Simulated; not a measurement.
# LaCuSn3, a composed functional: a self-consistent calculation at fixed positions

Program: an electronic-structure code (development build), plane waves with its own PAW datasets. The cell is a known structure type with other elements put in, at an estimated volume. It was generated, and needn't be a real material.

## Input

Lengths are in Å, energies in eV and positions fractional. Keys for the starting density, mixing and convergence are left out.

```yaml
crystal:
  lattice:
    - [0.0, 4.462202, 0.0]
    - [4.462202, 0.0, 0.0]
    - [2.231101, 2.231101, -5.705151]
  atoms:
    - { symbol: La, position: [0.11609, 0.11609, 0.76782] }
    - { symbol: Cu, position: [0.5141, 0.5141, 0.9718] }
    - { symbol: Sn, position: [0.86627, 0.36627, 0.26746] }
    - { symbol: Sn, position: [0.36627, 0.86627, 0.26746] }
    - { symbol: Sn, position: [0.7359, 0.7359, 0.5282] }
kpoints:
  mp_grid: { grid: [4, 4, 3], shift: [0.0, 0.0, 0.0] }
magnetization:
  spin_polarized: false
scf:
  occupations: { method: fermi_dirac }
  lower_state_search: "off"
hamiltonian:
  pseudopotentials: { kind: paw }
  xc: { exchange: { b88: 0.61, rpw86: 0.39 }, correlation: pbesol }
basis:
  ecutwfc: 420
```

## Result

- Free energy: -31139.8705 eV per cell, -6227.9741 eV per atom (its zero depends on the PAW datasets)
- Energy extrapolated to zero smearing: -31139.8073 eV per cell
- Valence electrons: 72
- k-points at the start of the run: 17
- Spin: not polarised

Electrons near each atom are the smooth valence density's integral over a sphere (radii in Å: La 1.40, Cu 1.40, Sn 1.40). The spheres may overlap, only waves up to 11 Å⁻¹ are summed, and the values aren't ionic charges.

| Atom | Electrons |
|---|---|
| La 1 | 8.22 |
| Cu 2 | 18.57 |
| Sn 3 | 12.46 |
| Sn 4 | 12.46 |
| Sn 5 | 12.67 |

Long-wave Fourier components of the smooth valence density, as its integral over the cell times exp(-iG·r), in electrons:

| h k l | d, Å | Re | Im |
|---|---|---|---|
| 0 0 1 | 5.705 | 4.03 | -10.2 |
| 0 1 0 | 4.156 | -12.7 | 7.57 |
| 0 1 1 | 4.156 | -12.7 | -7.57 |
| 1 0 0 | 4.156 | -12.7 | 7.57 |
| 1 0 1 | 4.156 | -12.7 | -7.57 |
| 1 1 1 | 3.155 | 10.7 | 0.00 |
| 1 -1 0 | 3.155 | 10.7 | 0.00 |
| 0 1 2 | 2.895 | -13.9 | 6.89 |
| 0 1 -1 | 2.895 | -13.9 | -6.89 |
| 1 0 2 | 2.895 | -13.9 | 6.89 |
| 1 0 -1 | 2.895 | -13.9 | -6.89 |
| 0 0 2 | 2.853 | 1.93 | 6.47 |
| 1 1 0 | 2.761 | 8.33 | -22.3 |
| 1 1 2 | 2.761 | 8.34 | 22.2 |

This state isn't known to be the ground state.
